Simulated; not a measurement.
# CoSe4SnCu2, PBE: a self-consistent calculation at fixed positions

Program: an electronic-structure code (development build), plane waves with its own PAW datasets. The cell matches entry 1533615 of the Crystallography Open Database, at 0.986 times its volume per atom.

## Input

Lengths are in Å, energies in eV and positions fractional. Keys for the starting density, mixing and convergence are left out.

```yaml
crystal:
  lattice:
    - [0.0, 5.640318, 0.0]
    - [5.640318, 0.0, 0.0]
    - [2.820159, 2.820159, -5.630067]
  atoms:
    - { symbol: Co, position: [0.0, 0.0, 0.0] }
    - { symbol: Se, position: [0.3702, 0.3702, 0.7384] }
    - { symbol: Se, position: [0.6298, 0.1086, 0.2616] }
    - { symbol: Se, position: [0.8914, 0.8914, 0.7384] }
    - { symbol: Se, position: [0.1086, 0.6298, 0.2616] }
    - { symbol: Sn, position: [0.5, 0.5, 0.0] }
    - { symbol: Cu, position: [0.75, 0.25, 0.5] }
    - { symbol: Cu, position: [0.25, 0.75, 0.5] }
kpoints:
  mp_grid: { grid: [4, 4, 3], shift: [0.0, 0.0, 0.0] }
magnetization:
  spin_polarized: false
scf:
  occupations: { method: fermi_dirac }
  lower_state_search: "off"
hamiltonian:
  pseudopotentials: { kind: paw }
  xc: pbe
basis:
  ecutwfc: 420
```

## Result

- Free energy: -46278.2408 eV per cell, -5784.7801 eV per atom (its zero depends on the PAW datasets)
- Energy extrapolated to zero smearing: -46278.1054 eV per cell
- Valence electrons: 133
- k-points at the start of the run: 17
- Spin: not polarised

Electrons near each atom are the smooth valence density's integral over a sphere (radii in Å: Co 1.39, Se 1.40, Sn 1.40, Cu 1.40). The spheres may overlap, only waves up to 11 Å⁻¹ are summed, and the values aren't ionic charges.

| Atom | Electrons |
|---|---|
| Co 1 | 16.50 |
| Se 2 | 15.13 |
| Se 3 | 15.13 |
| Se 4 | 15.13 |
| Se 5 | 15.13 |
| Sn 6 | 12.29 |
| Cu 7 | 18.59 |
| Cu 8 | 18.59 |

Long-wave Fourier components of the smooth valence density, as its integral over the cell times exp(-iG·r), in electrons:

| h k l | d, Å | Re | Im |
|---|---|---|---|
| 0 0 1 | 5.630 | -12.0 | 0.00 |
| 0 1 0 | 5.043 | 6.50 | 0.00 |
| 0 1 1 | 5.043 | 6.50 | 0.00 |
| 1 0 0 | 5.043 | 6.50 | 0.00 |
| 1 0 1 | 5.043 | 6.50 | 0.00 |
| 1 1 1 | 3.988 | -8.12 | 0.00 |
| 1 -1 0 | 3.988 | -8.12 | 0.00 |
| 1 1 0 | 3.255 | 51.8 | 45.4 |
| 1 1 2 | 3.255 | 51.8 | -45.4 |
| 1 -1 1 | 3.255 | 51.8 | 45.4 |
| 1 -1 -1 | 3.255 | 51.8 | -45.4 |
| 0 1 2 | 3.125 | 2.19 | 0.00 |
| 0 1 -1 | 3.125 | 2.19 | 0.00 |
| 1 0 2 | 3.125 | 2.19 | 0.00 |

This state isn't known to be the ground state.
